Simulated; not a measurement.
# Se4Na4K4, PBE: a self-consistent calculation at fixed positions

Program: an electronic-structure code (development build), plane waves with its own PAW datasets. The cell is strained, with displaced atoms. It was generated, and needn't be a real material.

## Input

Lengths are in Å, energies in eV and positions fractional. Keys for the starting density, mixing and convergence are left out.

```yaml
crystal:
  lattice:
    - [8.005434, -0.007173, -0.002699]
    - [-0.004285, 4.777994, 0.002865]
    - [-0.002896, 0.005145, 8.566622]
  atoms:
    - { symbol: Se, position: [0.236122, 0.24588, 0.390623] }
    - { symbol: Se, position: [0.258377, 0.791101, 0.918288] }
    - { symbol: Se, position: [0.733277, 0.265908, 0.106858] }
    - { symbol: Se, position: [0.795651, 0.751225, 0.606456] }
    - { symbol: Na, position: [0.351924, 0.250095, 0.071959] }
    - { symbol: Na, position: [0.176206, 0.750358, 0.567054] }
    - { symbol: Na, position: [0.837801, 0.275068, 0.426199] }
    - { symbol: Na, position: [0.64334, 0.736652, 0.91735] }
    - { symbol: K, position: [0.481427, 0.237443, 0.681661] }
    - { symbol: K, position: [0.00311, 0.770365, 0.184003] }
    - { symbol: K, position: [0.960694, 0.248791, 0.832866] }
    - { symbol: K, position: [0.513023, 0.743984, 0.306667] }
kpoints:
  mp_grid: { grid: [3, 4, 2], shift: [0.0, 0.5, 0.5] }
magnetization:
  spin_polarized: false
scf:
  occupations: { method: fermi_dirac }
  lower_state_search: "off"
hamiltonian:
  pseudopotentials: { kind: paw }
  xc: pbe
basis:
  ecutwfc: 420
```

## Result

- Free energy: -33985.8885 eV per cell, -2832.1574 eV per atom (its zero depends on the PAW datasets)
- Energy extrapolated to zero smearing: -33985.8885 eV per cell
- Valence electrons: 136
- k-points at the start of the run: 12
- Spin: not polarised

Electrons near each atom are the smooth valence density's integral over a sphere (radii in Å: Se 1.40, Na 1.40, K 1.40). The spheres may overlap, only waves up to 11 Å⁻¹ are summed, and the values aren't ionic charges.

| Atom | Electrons |
|---|---|
| Se 1 | 15.03 |
| Se 2 | 15.03 |
| Se 3 | 15.06 |
| Se 4 | 15.03 |
| Na 5 | 8.35 |
| Na 6 | 8.28 |
| Na 7 | 8.32 |
| Na 8 | 8.30 |
| K 9 | 7.85 |
| K 10 | 7.86 |
| K 11 | 7.88 |
| K 12 | 7.84 |

Long-wave Fourier components of the smooth valence density, as the integral over the cell of the density times exp(-iG·r), in electrons:

| h k l | d, Å | Re | Im |
|---|---|---|---|
| 0 0 1 | 8.567 | 2.26 | -2.70 |
| 1 0 0 | 8.005 | 1.03 | 0.35 |
| 1 0 -1 | 5.851 | -7.61 | -1.24 |
| 1 0 1 | 5.847 | -11.6 | 1.27 |
| 0 1 0 | 4.778 | 1.98 | -0.37 |
| 0 0 2 | 4.283 | 16.6 | -0.36 |
| 0 1 1 | 4.175 | -18.7 | 2.52 |
| 0 1 -1 | 4.171 | 23.3 | -2.52 |
| 1 -1 0 | 4.106 | -1.15 | -9.11 |
| 1 1 0 | 4.100 | 1.93 | -3.80 |
| 2 0 0 | 4.003 | -36.6 | 7.14 |
| 1 0 -2 | 3.778 | -24.2 | -4.90 |
| 1 0 2 | 3.776 | 26.8 | -5.56 |
| 1 -1 -1 | 3.705 | -19.2 | -0.76 |

This state isn't known to be the ground state.
